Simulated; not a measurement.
# Co2Ti2O6, PBE +U: a self-consistent calculation at fixed positions

Program: an electronic-structure code (development build), plane waves with its own PAW datasets. The cell is a known structure type with other elements put in, at an estimated volume. It was generated, and needn't be a real material.

## Input

Lengths are in Å, energies in eV and positions fractional. Keys for the starting density, mixing and convergence are left out.

```yaml
crystal:
  lattice:
    - [5.14145719, 0.0, 0.0]
    - [-2.5707291, 4.45263489, 0.0]
    - [0.0, -2.96841957, 4.74141002]
  atoms:
    - { symbol: Co, position: [0.35689, 0.71378, 0.07067] }
    - { symbol: Co, position: [0.64311, 0.28622, 0.92933] }
    - { symbol: Ti, position: [0.14722, 0.29444, 0.44166] }
    - { symbol: Ti, position: [0.85278, 0.70556, 0.55834] }
    - { symbol: O, position: [0.56415, 0.51491, 0.73488] }
    - { symbol: O, position: [0.21997, 0.78412, 0.73488] }
    - { symbol: O, position: [0.95076, 0.17073, 0.73488] }
    - { symbol: O, position: [0.43585, 0.48509, 0.26512] }
    - { symbol: O, position: [0.78003, 0.21588, 0.26512] }
    - { symbol: O, position: [0.04924, 0.82927, 0.26512] }
kpoints:
  mp_grid: { grid: [4, 5, 4], shift: [0.0, 0.5, 0.5] }
magnetization:
  spin_polarized: true
scf:
  occupations: { method: cold, width: 0.0109 }
hamiltonian:
  pseudopotentials: { kind: paw }
  xc: pbe
  hubbard:
    projectors: all-electron-ortho-atomic
    sites:
      - { species: Co, l: d, u_eff: 1.96 }
      - { species: Ti, l: d, u_eff: 6.99 }
      - { species: O, l: p, u_eff: 0.0 }
    v: [{ species: [Co, O], l: [d, p], v: 1.24, r_cut: 2.512 }]
basis:
  ecutwfc: 420
```

## Result

- Free energy: -18650.2901 eV per cell, -1865.0290 eV per atom (its zero depends on the PAW datasets)
- Energy extrapolated to zero smearing: -18650.2901 eV per cell
- Valence electrons: 94
- k-points at the start of the run: 40 (the crystal's symmetry wasn't imposed)
- Spin: collinear
- Total spin moment of the cell: about 6.0 μB

Electrons near each atom are the smooth valence density's integral over a sphere (radii in Å: Co 1.39, Ti 1.40, O 0.95). The spheres may overlap, only waves up to 11 Å⁻¹ are summed, and the values aren't ionic charges. The spin moments are the program's own, from other spheres that don't overlap.

| Atom | Electrons | Spin moment, μB |
|---|---|---|
| Co 1 | 16.26 | 2.48 |
| Co 2 | 16.26 | 2.48 |
| Ti 3 | 11.76 | 0.07 |
| Ti 4 | 11.76 | 0.07 |
| O 5 | 5.76 | 0.07 |
| O 6 | 5.76 | 0.07 |
| O 7 | 5.76 | 0.07 |
| O 8 | 5.76 | 0.07 |
| O 9 | 5.76 | 0.07 |
| O 10 | 5.76 | 0.07 |

Long-wave Fourier components of the smooth valence density, as its integral over the cell times exp(-iG·r), in electrons:

| h k l | d, Å | Re | Im |
|---|---|---|---|
| 0 0 1 | 4.741 | 6.18 | 0.00 |
| 1 -1 0 | 4.249 | -4.83 | 0.00 |
| 0 1 -1 | 4.249 | -4.83 | 0.00 |
| 1 0 0 | 4.249 | -4.83 | 0.00 |
| 0 1 0 | 3.774 | -13.8 | 0.00 |
| 1 -1 1 | 3.774 | -13.8 | 0.00 |
| 1 0 -1 | 3.774 | -13.8 | 0.00 |
| 1 -1 -1 | 2.779 | -30.5 | 0.00 |
| 1 0 1 | 2.779 | -30.5 | 0.00 |
| 0 1 -2 | 2.779 | -30.5 | 0.00 |
| 1 -2 1 | 2.571 | 23.7 | 0.00 |
| 1 1 -1 | 2.571 | 23.7 | 0.00 |
| 2 -1 0 | 2.571 | 23.7 | 0.00 |
| 0 1 1 | 2.397 | 2.48 | 0.00 |

This state isn't known to be the ground state.
